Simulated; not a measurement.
# Mg4Ti4O12, PBE +U: a self-consistent calculation at fixed positions

Program: an electronic-structure code (development build), plane waves with its own PAW datasets. The cell matches entry 9003758 of the Crystallography Open Database, at 0.967 times its volume per atom.

## Input

Lengths are in Å, energies in eV and positions fractional. Keys for the starting density, mixing and convergence are left out.

```yaml
crystal:
  lattice:
    - [0.0, 2.88540109, 9.16208195]
    - [-2.49883772, -1.44271044, 9.16208195]
    - [2.49883772, -1.44271044, 9.16208195]
  atoms:
    - { symbol: Mg, position: [0.177815, 0.177815, 0.177815] }
    - { symbol: Mg, position: [0.677815, 0.677815, 0.677815] }
    - { symbol: Mg, position: [0.322185, 0.322185, 0.322185] }
    - { symbol: Mg, position: [0.822185, 0.822185, 0.822185] }
    - { symbol: Ti, position: [0.07248, 0.07248, 0.07248] }
    - { symbol: Ti, position: [0.57248, 0.57248, 0.57248] }
    - { symbol: Ti, position: [0.42752, 0.42752, 0.42752] }
    - { symbol: Ti, position: [0.92752, 0.92752, 0.92752] }
    - { symbol: O, position: [0.145005, 0.807305, 0.417305] }
    - { symbol: O, position: [0.645005, 0.307305, 0.917305] }
    - { symbol: O, position: [0.417305, 0.145005, 0.807305] }
    - { symbol: O, position: [0.917305, 0.645005, 0.307305] }
    - { symbol: O, position: [0.307305, 0.917305, 0.645005] }
    - { symbol: O, position: [0.807305, 0.417305, 0.145005] }
    - { symbol: O, position: [0.354995, 0.692695, 0.082695] }
    - { symbol: O, position: [0.854995, 0.192695, 0.582695] }
    - { symbol: O, position: [0.082695, 0.354995, 0.692695] }
    - { symbol: O, position: [0.582695, 0.854995, 0.192695] }
    - { symbol: O, position: [0.192695, 0.582695, 0.854995] }
    - { symbol: O, position: [0.692695, 0.082695, 0.354995] }
kpoints:
  mp_grid: { grid: [4, 4, 4], shift: [0.0, 0.0, 0.0] }
magnetization:
  spin_polarized: true
scf:
  occupations: { method: fermi_dirac }
hamiltonian:
  pseudopotentials: { kind: paw }
  xc: pbe
  hubbard:
    projectors: all-electron-ortho-atomic
    sites: [{ species: Ti, l: d, u_eff: 5.29 }]
basis:
  ecutwfc: 420
```

## Result

- Free energy: -24514.0901 eV per cell, -1225.7045 eV per atom (its zero depends on the PAW datasets)
- Energy extrapolated to zero smearing: -24514.0901 eV per cell
- Valence electrons: 160
- k-points at the start of the run: 14
- Spin: collinear, with every site's spin moment under 0.01 μB

Electrons near each atom are the smooth valence density's integral over a sphere (radii in Å: Mg 1.40, Ti 1.40, O 0.95). The spheres may overlap, only waves up to 11 Å⁻¹ are summed, and the values aren't ionic charges.

| Atom | Electrons |
|---|---|
| Mg 1 | 9.74 |
| Mg 2 | 9.74 |
| Mg 3 | 9.74 |
| Mg 4 | 9.74 |
| Ti 5 | 12.22 |
| Ti 6 | 12.22 |
| Ti 7 | 12.22 |
| Ti 8 | 12.22 |
| O 9 | 5.84 |
| O 10 | 5.84 |
| O 11 | 5.84 |
| O 12 | 5.84 |
| O 13 | 5.84 |
| O 14 | 5.84 |
| O 15 | 5.84 |
| O 16 | 5.84 |
| O 17 | 5.84 |
| O 18 | 5.84 |
| O 19 | 5.84 |
| O 20 | 5.84 |

Long-wave Fourier components of the smooth valence density, as its integral over the cell times exp(-iG·r), in electrons:

| h k l | d, Å | Re | Im |
|---|---|---|---|
| 2 2 2 | 4.581 | -7.72 | 0.00 |
| 0 1 1 | 4.128 | 5.56 | 0.00 |
| 1 0 1 | 4.128 | 5.56 | 0.00 |
| 1 1 0 | 4.128 | 5.56 | 0.00 |
| 2 1 1 | 3.662 | -22.0 | 0.00 |
| 1 1 2 | 3.662 | -22.0 | 0.00 |
| 1 2 1 | 3.662 | -22.0 | 0.00 |
| 3 2 3 | 2.691 | -41.7 | 0.00 |
| 2 3 3 | 2.691 | -41.7 | 0.00 |
| 3 3 2 | 2.691 | -41.7 | 0.00 |
| 1 0 -1 | 2.499 | 27.6 | 0.00 |
| 1 -1 0 | 2.499 | 27.6 | 0.00 |
| 0 1 -1 | 2.499 | 27.6 | 0.00 |
| 4 3 3 | 2.320 | -1.34 | 0.00 |

This state isn't known to be the ground state.
